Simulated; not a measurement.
# TlAgCs2Br6, a composed functional: a self-consistent calculation at fixed positions

Program: an electronic-structure code (development build), plane waves with its own PAW datasets. The cell is a known structure type with other elements put in, at an estimated volume. It was generated, and needn't be a real material.

## Input

Lengths are in Å, energies in eV and positions fractional. Keys for the starting density, mixing and convergence are left out.

```yaml
crystal:
  lattice:
    - [0.0, 5.67531, 5.67531]
    - [5.67531, 0.0, 5.67531]
    - [5.67531, 5.67531, 0.0]
  atoms:
    - { symbol: Tl, position: [0.0, 0.0, 0.0] }
    - { symbol: Ag, position: [0.5, 0.5, 0.5] }
    - { symbol: Cs, position: [0.25, 0.25, 0.25] }
    - { symbol: Cs, position: [0.75, 0.75, 0.75] }
    - { symbol: Br, position: [0.25055, 0.74945, 0.25055] }
    - { symbol: Br, position: [0.25055, 0.74945, 0.74945] }
    - { symbol: Br, position: [0.74945, 0.25055, 0.74945] }
    - { symbol: Br, position: [0.74945, 0.25055, 0.25055] }
    - { symbol: Br, position: [0.25055, 0.25055, 0.74945] }
    - { symbol: Br, position: [0.74945, 0.74945, 0.25055] }
kpoints:
  mp_grid: { grid: [3, 3, 3], shift: [0.0, 0.0, 0.0] }
magnetization:
  spin_polarized: false
scf:
  occupations: { method: methfessel_paxton, width: 0.0126 }
  lower_state_search: "off"
hamiltonian:
  pseudopotentials: { kind: paw }
  xc: { exchange: r2scan, correlation: pbe }
basis:
  ecutwfc: 500
```

## Result

- Free energy: -47198.3615 eV per cell, -4719.8361 eV per atom (its zero depends on the PAW datasets)
- Energy extrapolated to zero smearing: -47198.3614 eV per cell
- Valence electrons: 92
- k-points at the start of the run: 4
- Spin: not polarised

Electrons near each atom are the smooth valence density's integral over a sphere (radii in Å: Tl 1.40, Ag 1.40, Cs 1.40, Br 1.40). The spheres may overlap, only waves up to 11 Å⁻¹ are summed, and the values aren't ionic charges.

| Atom | Electrons |
|---|---|
| Tl 1 | 11.04 |
| Ag 2 | 17.83 |
| Cs 3 | 6.68 |
| Cs 4 | 6.68 |
| Br 5 | 6.09 |
| Br 6 | 6.09 |
| Br 7 | 6.09 |
| Br 8 | 6.09 |
| Br 9 | 6.09 |
| Br 10 | 6.09 |

Long-wave Fourier components of the smooth valence density, as its integral over the cell times exp(-iG·r), in electrons:

| h k l | d, Å | Re | Im |
|---|---|---|---|
| 0 0 1 | 6.553 | -6.31 | 0.00 |
| 0 1 0 | 6.553 | -6.31 | 0.00 |
| 1 0 0 | 6.553 | -6.31 | 0.00 |
| 1 1 1 | 6.553 | -6.31 | 0.00 |
| 0 1 1 | 5.675 | 25.6 | 0.00 |
| 1 0 1 | 5.675 | 25.6 | 0.00 |
| 1 1 0 | 5.675 | 25.6 | 0.00 |
| 1 2 1 | 4.013 | 24.1 | 0.00 |
| 2 1 1 | 4.013 | 24.1 | 0.00 |
| 0 1 -1 | 4.013 | 24.1 | 0.00 |
| 1 0 -1 | 4.013 | 24.1 | 0.00 |
| 1 1 2 | 4.013 | 24.1 | 0.00 |
| 1 -1 0 | 4.013 | 24.1 | 0.00 |
| 1 1 -1 | 3.422 | -5.96 | 0.00 |

This state isn't known to be the ground state.
